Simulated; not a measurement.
# Ni4F8, PBE: a self-consistent calculation at fixed positions

Program: an electronic-structure code (development build), plane waves with its own PAW datasets. The cell is a slab in vacuum. It was generated, and needn't be a real material.

## Input

Lengths are in Å, energies in eV and positions fractional. Keys for the starting density, mixing and convergence are left out.

```yaml
crystal:
  lattice:
    - [4.694005, 0.0, 0.0]
    - [-0.081523, 4.942962, 0.0]
    - [0.0, 0.0, 14.442474]
  atoms:
    - { symbol: Ni, position: [0.985783, 0.991093, 0.051539] }
    - { symbol: Ni, position: [0.056958, 0.016889, 0.247622] }
    - { symbol: Ni, position: [0.555651, 0.519983, 0.149738] }
    - { symbol: Ni, position: [0.608286, 0.517425, 0.362281] }
    - { symbol: F, position: [0.297432, 0.344575, 0.038728] }
    - { symbol: F, position: [0.334199, 0.340364, 0.265963] }
    - { symbol: F, position: [0.276155, 0.841105, 0.153206] }
    - { symbol: F, position: [0.280665, 0.828163, 0.35568] }
    - { symbol: F, position: [0.719164, 0.714188, 0.039602] }
    - { symbol: F, position: [0.749321, 0.700414, 0.273028] }
    - { symbol: F, position: [0.824852, 0.191023, 0.146191] }
    - { symbol: F, position: [0.853672, 0.258801, 0.354328] }
kpoints:
  mp_grid: { grid: [4, 4, 1], shift: [0.0, 0.5, 0.0] }
magnetization:
  spin_polarized: false
scf:
  occupations: { method: fermi_dirac }
  lower_state_search: "off"
hamiltonian:
  pseudopotentials: { kind: paw }
  xc: pbe
basis:
  ecutwfc: 420
```

## Result

- Free energy: -29816.9969 eV per cell, -2484.7497 eV per atom (its zero depends on the PAW datasets)
- Energy extrapolated to zero smearing: -29816.7115 eV per cell
- Valence electrons: 128
- k-points at the start of the run: 8
- Spin: not polarised

Electrons near each atom are the smooth valence density's integral over a sphere (radii in Å: Ni 1.38, F 0.96). The spheres may overlap, only waves up to 11 Å⁻¹ are summed, and the values aren't ionic charges.

| Atom | Electrons |
|---|---|
| Ni 1 | 17.50 |
| Ni 2 | 17.38 |
| Ni 3 | 17.20 |
| Ni 4 | 18.25 |
| F 5 | 6.58 |
| F 6 | 6.66 |
| F 7 | 6.68 |
| F 8 | 6.61 |
| F 9 | 6.67 |
| F 10 | 6.75 |
| F 11 | 6.70 |
| F 12 | 6.71 |

Long-wave Fourier components of the smooth valence density, as its integral over the cell times exp(-iG·r), in electrons:

| h k l | d, Å | Re | Im |
|---|---|---|---|
| 0 0 1 | 14.443 | 27.4 | -90.4 |
| 0 0 2 | 7.221 | -19.9 | -12.9 |
| 0 1 0 | 4.943 | -1.87 | 3.18 |
| 0 0 3 | 4.814 | 20.5 | -16.2 |
| 1 0 0 | 4.693 | 1.49 | 10.1 |
| 0 1 1 | 4.677 | 14.7 | 4.74 |
| 0 1 -1 | 4.677 | 11.7 | -2.39 |
| 1 0 1 | 4.464 | 16.6 | 0.36 |
| 1 0 -1 | 4.464 | 4.83 | -3.45 |
| 0 1 2 | 4.079 | 2.85 | -10.1 |
| 0 1 -2 | 4.079 | 1.99 | 13.4 |
| 1 0 2 | 3.935 | -0.13 | -2.51 |
| 1 0 -2 | 3.935 | 6.98 | 9.46 |
| 0 0 4 | 3.611 | -10.2 | -23.6 |

This state isn't known to be the ground state.
